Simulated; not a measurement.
# Zr2Mo4, r2SCAN: a self-consistent calculation at fixed positions

Program: an electronic-structure code (development build), plane waves with its own PAW datasets. The cell matches entry 1522745 of the Crystallography Open Database, at 1.008 times its volume per atom.

## Input

Lengths are in Å, energies in eV and positions fractional. Keys for the starting density, mixing and convergence are left out.

```yaml
crystal:
  lattice:
    - [0.0, 3.80335149, 3.80335149]
    - [3.80335149, 0.0, 3.80335149]
    - [3.80335149, 3.80335149, 0.0]
  atoms:
    - { symbol: Zr, position: [0.0, 0.0, 0.0] }
    - { symbol: Zr, position: [0.25, 0.25, 0.25] }
    - { symbol: Mo, position: [0.625, 0.625, 0.625] }
    - { symbol: Mo, position: [0.125, 0.625, 0.625] }
    - { symbol: Mo, position: [0.625, 0.625, 0.125] }
    - { symbol: Mo, position: [0.625, 0.125, 0.625] }
kpoints:
  mp_grid: { grid: [4, 4, 4], shift: [0.0, 0.0, 0.0] }
magnetization:
  spin_polarized: false
scf:
  occupations: { method: fermi_dirac, width: 0.0402 }
  lower_state_search: "off"
hamiltonian:
  pseudopotentials: { kind: paw }
  xc: r2scan
basis:
  ecutwfc: 500
```

## Result

- Free energy: -28261.3617 eV per cell, -4710.2270 eV per atom (its zero depends on the PAW datasets)
- Energy extrapolated to zero smearing: -28261.3612 eV per cell
- Valence electrons: 80
- k-points at the start of the run: 8
- Spin: not polarised

Electrons near each atom are the smooth valence density's integral over a sphere (radii in Å: Zr 1.40, Mo 1.40). The spheres may overlap, only waves up to 11 Å⁻¹ are summed, and the values aren't ionic charges.

| Atom | Electrons |
|---|---|
| Zr 1 | 9.94 |
| Zr 2 | 9.94 |
| Mo 3 | 12.83 |
| Mo 4 | 12.83 |
| Mo 5 | 12.83 |
| Mo 6 | 12.83 |

Long-wave Fourier components of the smooth valence density, as its integral over the cell times exp(-iG·r), in electrons:

| h k l | d, Å | Re | Im |
|---|---|---|---|
| 0 0 1 | 4.392 | -6.40 | 6.40 |
| 0 1 0 | 4.392 | -6.40 | 6.40 |
| 1 0 0 | 4.392 | -6.40 | 6.40 |
| 1 1 1 | 4.392 | -6.40 | -6.40 |
| 0 1 -1 | 2.689 | 10.2 | 0.00 |
| 1 0 -1 | 2.689 | 10.2 | 0.00 |
| 1 1 2 | 2.689 | 10.2 | 0.00 |
| 1 2 1 | 2.689 | 10.2 | 0.00 |
| 1 -1 0 | 2.689 | 10.2 | 0.00 |
| 2 1 1 | 2.689 | 10.2 | 0.00 |
| 0 1 2 | 2.293 | 11.7 | 11.7 |
| 0 2 1 | 2.293 | 11.7 | 11.7 |
| 1 0 2 | 2.293 | 11.7 | 11.7 |
| 1 1 -1 | 2.293 | 11.7 | -11.7 |

This state isn't known to be the ground state.
